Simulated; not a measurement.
# Sn8Mg16, r2SCAN: a self-consistent calculation at fixed positions

Program: an electronic-structure code (development build), plane waves with its own PAW datasets. The cell is disordered. It was generated, and needn't be a real material.

## Input

Lengths are in Å, energies in eV and positions fractional. Keys for the starting density, mixing and convergence are left out.

```yaml
crystal:
  lattice:
    - [8.310291, -0.341285, 1.525691]
    - [-0.332939, 8.218945, -0.360347]
    - [-0.076295, 0.136737, 9.792041]
  atoms:
    - { symbol: Sn, position: [0.674945, 0.944074, 0.970242] }
    - { symbol: Sn, position: [0.093945, 0.660832, 0.63966] }
    - { symbol: Sn, position: [0.462754, 0.882075, 0.748] }
    - { symbol: Sn, position: [0.863643, 0.630506, 0.32542] }
    - { symbol: Sn, position: [0.319881, 0.530116, 0.814266] }
    - { symbol: Sn, position: [0.597395, 0.244464, 0.463299] }
    - { symbol: Sn, position: [0.597186, 0.247586, 0.143286] }
    - { symbol: Sn, position: [0.705263, 0.947958, 0.276857] }
    - { symbol: Mg, position: [0.660175, 0.234237, 0.786015] }
    - { symbol: Mg, position: [0.680221, 0.578128, 0.003429] }
    - { symbol: Mg, position: [0.373519, 0.89561, 0.458752] }
    - { symbol: Mg, position: [0.834955, 0.899646, 0.605405] }
    - { symbol: Mg, position: [0.354456, 0.784748, 0.121245] }
    - { symbol: Mg, position: [0.603759, 0.593431, 0.581629] }
    - { symbol: Mg, position: [0.913303, 0.27273, 0.259705] }
    - { symbol: Mg, position: [0.008105, 0.250197, 0.627886] }
    - { symbol: Mg, position: [0.040127, 0.677661, 0.004657] }
    - { symbol: Mg, position: [0.271229, 0.240581, 0.372491] }
    - { symbol: Mg, position: [0.973088, 0.309426, 0.942567] }
    - { symbol: Mg, position: [0.236296, 0.427979, 0.115817] }
    - { symbol: Mg, position: [0.488606, 0.554873, 0.30192] }
    - { symbol: Mg, position: [0.330716, 0.105399, 0.985427] }
    - { symbol: Mg, position: [0.070239, 0.976137, 0.815502] }
    - { symbol: Mg, position: [0.066791, 0.95194, 0.276798] }
kpoints:
  mp_grid: { grid: [2, 3, 2], shift: [0.5, 0.5, 0.5] }
magnetization:
  spin_polarized: false
scf:
  occupations: { method: fermi_dirac }
  lower_state_search: "off"
hamiltonian:
  pseudopotentials: { kind: paw }
  xc: r2scan
basis:
  ecutwfc: 500
```

## Result

- Free energy: -79127.3305 eV per cell, -3296.9721 eV per atom (its zero depends on the PAW datasets)
- Energy extrapolated to zero smearing: -79127.1665 eV per cell
- Valence electrons: 272
- k-points at the start of the run: 6
- Spin: not polarised

Electrons near each atom are the smooth valence density's integral over a sphere (radii in Å: Sn 1.40, Mg 1.40). The spheres may overlap, only waves up to 11 Å⁻¹ are summed, and the values aren't ionic charges.

| Atom | Electrons |
|---|---|
| Sn 1 | 12.23 |
| Sn 2 | 12.10 |
| Sn 3 | 12.22 |
| Sn 4 | 12.18 |
| Sn 5 | 12.17 |
| Sn 6 | 12.19 |
| Sn 7 | 12.25 |
| Sn 8 | 12.22 |
| Mg 9 | 8.73 |
| Mg 10 | 8.74 |
| Mg 11 | 8.74 |
| Mg 12 | 8.74 |
| Mg 13 | 8.83 |
| Mg 14 | 8.79 |
| Mg 15 | 8.84 |
| Mg 16 | 8.75 |
| Mg 17 | 8.81 |
| Mg 18 | 8.82 |
| Mg 19 | 8.78 |
| Mg 20 | 8.85 |
| Mg 21 | 8.84 |
| Mg 22 | 8.80 |
| Mg 23 | 8.78 |
| Mg 24 | 8.79 |

Long-wave Fourier components of the smooth valence density, as the integral over the cell of the density times exp(-iG·r), in electrons:

| h k l | d, Å | Re | Im |
|---|---|---|---|
| 0 0 1 | 9.646 | 10.6 | -11.2 |
| 1 0 0 | 8.300 | -14.9 | 10.8 |
| 0 1 0 | 8.201 | 8.01 | 4.13 |
| 1 0 1 | 6.899 | 12.7 | -1.73 |
| 0 1 -1 | 6.294 | 10.7 | -6.59 |
| 0 1 1 | 6.203 | -14.1 | -0.15 |
| 1 -1 0 | 6.096 | -13.1 | 8.59 |
| 1 0 -1 | 5.821 | -14.4 | -13.6 |
| 1 1 0 | 5.603 | 3.27 | 11.9 |
| 1 -1 1 | 5.502 | -24.3 | -1.27 |
| 1 1 1 | 5.082 | -4.44 | 12.1 |
| 1 -1 -1 | 4.863 | 3.23 | 22.6 |
| 0 0 2 | 4.823 | -10.4 | 4.73 |
| 1 1 -1 | 4.638 | -8.00 | -3.40 |

This state isn't known to be the ground state.
